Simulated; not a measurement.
# I2BBrSm, a composed functional: a self-consistent calculation at fixed positions

Program: an electronic-structure code (development build), plane waves with its own PAW datasets. The cell is a crystal's, with a point defect. It was generated, and needn't be a real material.

## Input

Lengths are in Å, energies in eV and positions fractional. Keys for the starting density, mixing and convergence are left out.

```yaml
crystal:
  lattice:
    - [4.893847, 0.039344, -0.129327]
    - [0.039344, 4.8609, 0.052434]
    - [-0.163921, 0.06646, 6.277763]
  atoms:
    - { symbol: I, position: [0.501491, 0.558737, 0.115054] }
    - { symbol: B, position: [0.516816, 0.462758, 0.699047] }
    - { symbol: Br, position: [0.999606, 0.53014, 0.544397] }
    - { symbol: I, position: [0.480772, 0.944992, 0.548822] }
    - { symbol: Sm, position: [0.97323, 0.976444, 0.012304] }
kpoints:
  mp_grid: { grid: [4, 4, 3], shift: [0.0, 0.5, 0.0] }
magnetization:
  spin_polarized: false
scf:
  occupations: { method: fermi_dirac, width: 0.0231 }
  lower_state_search: "off"
hamiltonian:
  pseudopotentials: { kind: paw }
  xc: { exchange: rpw86, correlation: lda }
basis:
  ecutwfc: 420
```

## Result

- Free energy: -26645.3856 eV per cell, -5329.0771 eV per atom (its zero depends on the PAW datasets)
- Energy extrapolated to zero smearing: -26645.3844 eV per cell
- Valence electrons: 60
- k-points at the start of the run: 24
- Spin: not polarised

Electrons near each atom are the smooth valence density's integral over a sphere (radii in Å: I 1.40, B 1.15, Br 1.40, Sm 1.40). The spheres may overlap, only waves up to 11 Å⁻¹ are summed, and the values aren't ionic charges.

| Atom | Electrons |
|---|---|
| I 1 | 15.18 |
| B 2 | 2.28 |
| Br 3 | 6.12 |
| I 4 | 15.17 |
| Sm 5 | 13.66 |

Long-wave Fourier components of the smooth valence density, as its integral over the cell times exp(-iG·r), in electrons:

| h k l | d, Å | Re | Im |
|---|---|---|---|
| 0 0 1 | 6.270 | 3.79 | -2.34 |
| 1 0 0 | 4.888 | -12.5 | 0.77 |
| 0 1 0 | 4.860 | 4.97 | 11.8 |
| 1 0 -1 | 3.958 | 8.93 | 0.18 |
| 0 1 1 | 3.883 | -2.51 | 7.84 |
| 0 1 -1 | 3.801 | -6.54 | -6.94 |
| 1 0 1 | 3.760 | 9.65 | 6.11 |
| 1 1 0 | 3.476 | 7.78 | -5.30 |
| 1 -1 0 | 3.417 | 7.26 | 5.41 |
| 0 0 2 | 3.135 | 20.6 | -20.5 |
| 1 -1 -1 | 3.069 | 26.0 | 11.2 |
| 1 1 -1 | 3.068 | 28.3 | 13.1 |
| 1 1 1 | 3.012 | 25.3 | -5.48 |
| 1 -1 1 | 2.937 | 29.4 | -8.09 |

A later search on this cell and these settings reached a state 1.4 meV per atom lower, so the state above isn't the ground state.
